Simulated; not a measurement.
# PrO2, a composed functional: a self-consistent calculation at fixed positions

Program: an electronic-structure code (development build), plane waves with its own PAW datasets. The cell matches entry 1541458 of the Crystallography Open Database, at 0.976 times its volume per atom.

## Input

Lengths are in Å, energies in eV and positions fractional. Keys for the starting density, mixing and convergence are left out.

```yaml
crystal:
  lattice:
    - [0.0, 2.674879, 2.674879]
    - [2.674879, 0.0, 2.674879]
    - [2.674879, 2.674879, 0.0]
  atoms:
    - { symbol: Pr, position: [0.0, 0.0, 0.0], spin: 2.0 }
    - { symbol: O, position: [0.25, 0.25, 0.25] }
    - { symbol: O, position: [0.75, 0.75, 0.75] }
kpoints:
  mp_grid: { grid: [6, 6, 6], shift: [0, 0, 0] }
magnetization:
  spin_polarized: true
scf:
  occupations: { method: gaussian, width: 0.037 }
hamiltonian:
  pseudopotentials: { kind: paw }
  xc: { exchange: pbesol, correlation: pbesol, exx: { coeff: 0.088 } }
basis:
  ecutwfc: 420
```

## Result

- Free energy: -7978.7588 eV per cell, -2659.5863 eV per atom (its zero depends on the PAW datasets)
- Energy extrapolated to zero smearing: -7978.7588 eV per cell
- Valence electrons: 25
- k-points at the start of the run: 16
- Spin: collinear
- Total spin moment of the cell: about 1.0 μB

Electrons near each atom are the smooth valence density's integral over a sphere (radii in Å: Pr 1.40, O 0.95). The spheres may overlap, only waves up to 11 Å⁻¹ are summed, and the values aren't ionic charges. The spin moments are the program's own, from other spheres that don't overlap.

| Atom | Electrons | Spin moment, μB |
|---|---|---|
| Pr 1 | 10.57 | 1.06 |
| O 2 | 5.70 | -0.06 |
| O 3 | 5.70 | -0.06 |

Long-wave Fourier components of the smooth valence density, as its integral over the cell times exp(-iG·r), in electrons:

| h k l | d, Å | Re | Im |
|---|---|---|---|
| 0 0 1 | 3.089 | 5.78 | 0.00 |
| 0 1 0 | 3.089 | 5.78 | 0.00 |
| 1 0 0 | 3.089 | 5.78 | 0.00 |
| 1 1 1 | 3.089 | 5.78 | 0.00 |
| 0 1 1 | 2.675 | -3.75 | 0.00 |
| 1 0 1 | 2.675 | -3.77 | 0.00 |
| 1 1 0 | 2.675 | -3.75 | 0.00 |
| 0 1 -1 | 1.891 | 7.45 | 0.00 |
| 1 0 -1 | 1.891 | 7.41 | 0.00 |
| 1 1 2 | 1.891 | 7.45 | 0.00 |
| 1 2 1 | 1.891 | 7.41 | 0.00 |
| 1 -1 0 | 1.891 | 7.45 | 0.00 |
| 2 1 1 | 1.891 | 7.45 | 0.00 |
| 0 1 2 | 1.613 | 0.82 | 0.00 |

This state isn't known to be the ground state. An open f shell has many self-consistent states, and a run often ends in a higher one.
